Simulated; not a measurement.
# ZrKTeB2O6, r2SCAN with spin-orbit coupling: a self-consistent calculation at fixed positions

Program: an electronic-structure code (development build), plane waves with its own PAW datasets. The cell is a crystal's, with a point defect. It was generated, and needn't be a real material.

## Input

Lengths are in Å, energies in eV and positions fractional. Keys for the starting density, mixing and convergence are left out.

```yaml
crystal:
  lattice:
    - [2.558737, 4.429314, 0.057728]
    - [-2.544935, 4.421346, 0.008599]
    - [0.049702, -2.907894, 5.538255]
  atoms:
    - { symbol: Zr, position: [0.006188, 0.000734, 0.99884] }
    - { symbol: K, position: [0.20912, 0.205689, 0.628783] }
    - { symbol: Te, position: [0.789589, 0.789903, 0.370687] }
    - { symbol: B, position: [0.400309, 0.407585, 0.215545] }
    - { symbol: B, position: [0.591349, 0.594238, 0.781176] }
    - { symbol: O, position: [0.253615, 0.253692, 0.217612] }
    - { symbol: O, position: [0.702169, 0.250857, 0.21133] }
    - { symbol: O, position: [0.256884, 0.708088, 0.210513] }
    - { symbol: O, position: [0.295401, 0.744205, 0.785187] }
    - { symbol: O, position: [0.74835, 0.744289, 0.787046] }
    - { symbol: O, position: [0.745538, 0.288573, 0.782412] }
kpoints:
  mp_grid: { grid: [4, 4, 3], shift: [0.0, 0.5, 0.5] }
magnetization:
  noncollinear: true
  spin_orbit: true
scf:
  occupations: { method: cold, width: 0.0216 }
hamiltonian:
  pseudopotentials: { kind: paw_fr }
  xc: r2scan
total_charge: -1
basis:
  ecutwfc: 500
```

## Result

- Free energy: -16436.6065 eV per cell, -1494.2370 eV per atom (its zero depends on the PAW datasets)
- Energy extrapolated to zero smearing: -16436.6065 eV per cell
- Valence electrons: 80
- k-points at the start of the run: 24
- Spin: spinor wavefunctions, with every site's spin moment under 0.01 μB

Electrons near each atom are the smooth valence density's integral over a sphere (radii in Å: Zr 1.40, K 1.40, Te 1.40, B 1.15, O 0.95). The spheres may overlap, only waves up to 11 Å⁻¹ are summed, and the values aren't ionic charges.

| Atom | Electrons |
|---|---|
| Zr 1 | 10.91 |
| K 2 | 8.00 |
| Te 3 | 14.27 |
| B 4 | 5.88 |
| B 5 | 5.91 |
| O 6 | 6.02 |
| O 7 | 6.01 |
| O 8 | 6.03 |
| O 9 | 6.07 |
| O 10 | 6.02 |
| O 11 | 6.02 |

Long-wave Fourier components of the smooth valence density, as its integral over the cell times exp(-iG·r), in electrons:

| h k l | d, Å | Re | Im |
|---|---|---|---|
| 0 0 1 | 5.559 | 3.40 | -4.31 |
| 1 0 0 | 4.304 | 6.10 | 5.19 |
| 1 1 -1 | 4.261 | 6.47 | -5.93 |
| 0 1 0 | 4.258 | 6.62 | 5.56 |
| 1 1 0 | 3.933 | 2.92 | 2.27 |
| 0 1 -1 | 3.917 | 2.75 | -2.41 |
| 1 0 -1 | 3.871 | 2.88 | -3.04 |
| 1 0 1 | 3.072 | 1.94 | -3.70 |
| 0 1 1 | 3.018 | 2.01 | -3.48 |
| 1 1 -2 | 3.012 | 2.18 | 4.00 |
| 0 0 2 | 2.780 | -20.6 | 3.68 |
| 1 1 1 | 2.683 | 25.8 | 1.48 |
| 0 1 -2 | 2.673 | 25.4 | -1.05 |
| 1 0 -2 | 2.633 | 25.2 | -1.47 |

A later search on this cell and these settings reached a lower state, so the state above isn't the ground state.
